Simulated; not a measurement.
# Rb2F6V2, r2SCAN +U: a self-consistent calculation at fixed positions

Program: an electronic-structure code (development build), plane waves with its own PAW datasets. The cell matches entry 4344528 of the Crystallography Open Database, at 0.988 times its volume per atom.

## Input

Lengths are in Å, energies in eV and positions fractional. Keys for the starting density, mixing and convergence are left out.

```yaml
crystal:
  lattice:
    - [4.16476321, 0.0, 0.0]
    - [0.0, 8.32952642, 0.0]
    - [0.0, 0.0, 4.16476321]
  atoms:
    - { symbol: Rb, position: [0.0, 0.0, 0.0] }
    - { symbol: Rb, position: [0.0, 0.5, 0.0] }
    - { symbol: F, position: [0.5, 0.25, 0.0] }
    - { symbol: F, position: [0.5, 0.75, 0.0] }
    - { symbol: F, position: [0.0, 0.25, 0.5] }
    - { symbol: F, position: [0.0, 0.75, 0.5] }
    - { symbol: F, position: [0.5, 0.0, 0.5] }
    - { symbol: F, position: [0.5, 0.5, 0.5] }
    - { symbol: V, position: [0.5, 0.25, 0.5], spin: 2.0 }
    - { symbol: V, position: [0.5, 0.75, 0.5], spin: 2.0 }
kpoints:
  mp_grid: { grid: [4, 2, 4], shift: [0.0, 0.0, 0.0] }
magnetization:
  spin_polarized: true
scf:
  occupations: { method: cold, width: 0.0577 }
hamiltonian:
  pseudopotentials: { kind: paw }
  xc: r2scan
  hubbard:
    projectors: all-electron-ortho-atomic
    sites: [{ species: V, l: d, u: 2.68, j: 0.54 }]
total_charge: 1
basis:
  ecutwfc: 500
```

## Result

- Free energy: -17268.8900 eV per cell, -1726.8890 eV per atom (its zero depends on the PAW datasets)
- Energy extrapolated to zero smearing: -17268.8890 eV per cell
- Valence electrons: 85
- k-points at the start of the run: 20 (the crystal's symmetry wasn't imposed)
- Spin: collinear
- Total spin moment of the cell: about 5.0 μB

Electrons near each atom are the smooth valence density's integral over a sphere (radii in Å: Rb 1.40, F 0.96, V 1.40). The spheres may overlap, only waves up to 11 Å⁻¹ are summed, and the values aren't ionic charges. The spin moments are the program's own, from other spheres that don't overlap.

| Atom | Electrons | Spin moment, μB |
|---|---|---|
| Rb 1 | 7.47 | 0.00 |
| Rb 2 | 7.47 | 0.00 |
| F 3 | 6.74 | 0.01 |
| F 4 | 6.74 | 0.01 |
| F 5 | 6.74 | 0.01 |
| F 6 | 6.74 | 0.01 |
| F 7 | 6.74 | 0.01 |
| F 8 | 6.74 | 0.01 |
| V 9 | 11.95 | 1.99 |
| V 10 | 11.95 | 1.99 |

Long-wave Fourier components of the smooth valence density, as its integral over the cell times exp(-iG·r), in electrons:

| h k l | d, Å | Re | Im |
|---|---|---|---|
| 0 0 1 | 4.165 | -20.4 | 0.00 |
| 0 2 0 | 4.165 | -20.4 | 0.00 |
| 1 0 0 | 4.165 | -20.4 | 0.00 |
| 0 2 1 | 2.945 | 13.4 | 0.00 |
| 0 2 -1 | 2.945 | 13.5 | 0.00 |
| 1 0 1 | 2.945 | 13.5 | 0.00 |
| 1 0 -1 | 2.945 | 13.4 | 0.00 |
| 1 2 0 | 2.945 | 13.4 | 0.00 |
| 1 -2 0 | 2.945 | 13.5 | 0.00 |
| 1 2 1 | 2.405 | 20.5 | 0.00 |
| 1 2 -1 | 2.405 | 20.5 | 0.00 |
| 1 -2 1 | 2.405 | 20.5 | 0.00 |
| 1 -2 -1 | 2.405 | 20.5 | 0.00 |
| 0 0 2 | 2.082 | 41.3 | 0.00 |

This state isn't known to be the ground state.
